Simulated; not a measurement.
# W7CaAl2B2, PBE: a self-consistent calculation at fixed positions

Program: an electronic-structure code (development build), plane waves with its own PAW datasets. The cell is disordered. It was generated, and needn't be a real material.

## Input

Lengths are in Å, energies in eV and positions fractional. Keys for the starting density, mixing and convergence are left out.

```yaml
crystal:
  lattice:
    - [5.888187, 0.756139, -0.039967]
    - [0.065989, 6.346529, -1.828309]
    - [-0.411912, 1.076777, 6.634167]
  atoms:
    - { symbol: W, position: [0.410834, 0.058066, 0.224517] }
    - { symbol: W, position: [0.597292, 0.619491, 0.996648] }
    - { symbol: W, position: [0.150114, 0.429573, 0.87605] }
    - { symbol: W, position: [0.991373, 0.863416, 0.053131] }
    - { symbol: W, position: [0.290259, 0.528331, 0.307476] }
    - { symbol: W, position: [0.912609, 0.704345, 0.583983] }
    - { symbol: W, position: [0.757842, 0.184333, 0.803062] }
    - { symbol: Ca, position: [0.335795, 0.955676, 0.758548] }
    - { symbol: Al, position: [0.029081, 0.047373, 0.43846] }
    - { symbol: Al, position: [0.695055, 0.315849, 0.426163] }
    - { symbol: B, position: [0.880164, 0.355317, 0.148287] }
    - { symbol: B, position: [0.529222, 0.591312, 0.622929] }
kpoints:
  mp_grid: { grid: [3, 3, 3], shift: [0.0, 0.0, 0.0] }
magnetization:
  spin_polarized: false
scf:
  occupations: { method: fermi_dirac }
  lower_state_search: "off"
hamiltonian:
  pseudopotentials: { kind: paw }
  xc: pbe
basis:
  ecutwfc: 420
```

## Result

- Free energy: -75878.0606 eV per cell, -6323.1717 eV per atom (its zero depends on the PAW datasets)
- Energy extrapolated to zero smearing: -75877.8453 eV per cell
- Valence electrons: 120
- k-points at the start of the run: 14
- Spin: not polarised

Electrons near each atom are the smooth valence density's integral over a sphere (radii in Å: W 1.40, Ca 1.40, Al 1.40, B 1.15). The spheres may overlap, only waves up to 11 Å⁻¹ are summed, and the values aren't ionic charges.

| Atom | Electrons |
|---|---|
| W 1 | 11.93 |
| W 2 | 11.98 |
| W 3 | 11.92 |
| W 4 | 11.96 |
| W 5 | 11.97 |
| W 6 | 11.95 |
| W 7 | 12.00 |
| Ca 8 | 8.61 |
| Al 9 | 2.15 |
| Al 10 | 2.33 |
| B 11 | 2.35 |
| B 12 | 2.48 |

Long-wave Fourier components of the smooth valence density, as its integral over the cell times exp(-iG·r), in electrons:

| h k l | d, Å | Re | Im |
|---|---|---|---|
| 0 0 1 | 6.682 | 19.5 | 5.59 |
| 0 1 0 | 6.502 | -5.23 | 9.66 |
| 1 0 0 | 5.880 | 3.05 | -5.39 |
| 0 1 -1 | 4.952 | -1.25 | -1.80 |
| 1 1 0 | 4.673 | -1.63 | 9.54 |
| 1 0 -1 | 4.485 | 12.5 | -8.68 |
| 0 1 1 | 4.414 | 3.74 | -1.45 |
| 1 0 1 | 4.347 | -14.1 | 10.8 |
| 1 -1 0 | 4.105 | -1.65 | -3.71 |
| 1 1 -1 | 4.038 | -0.65 | -7.48 |
| 1 1 1 | 3.650 | 9.45 | -5.48 |
| 1 -1 1 | 3.579 | 2.52 | -1.31 |
| 1 -1 -1 | 3.421 | 7.02 | 12.1 |
| 0 0 2 | 3.341 | -7.04 | 2.96 |

This state isn't known to be the ground state.
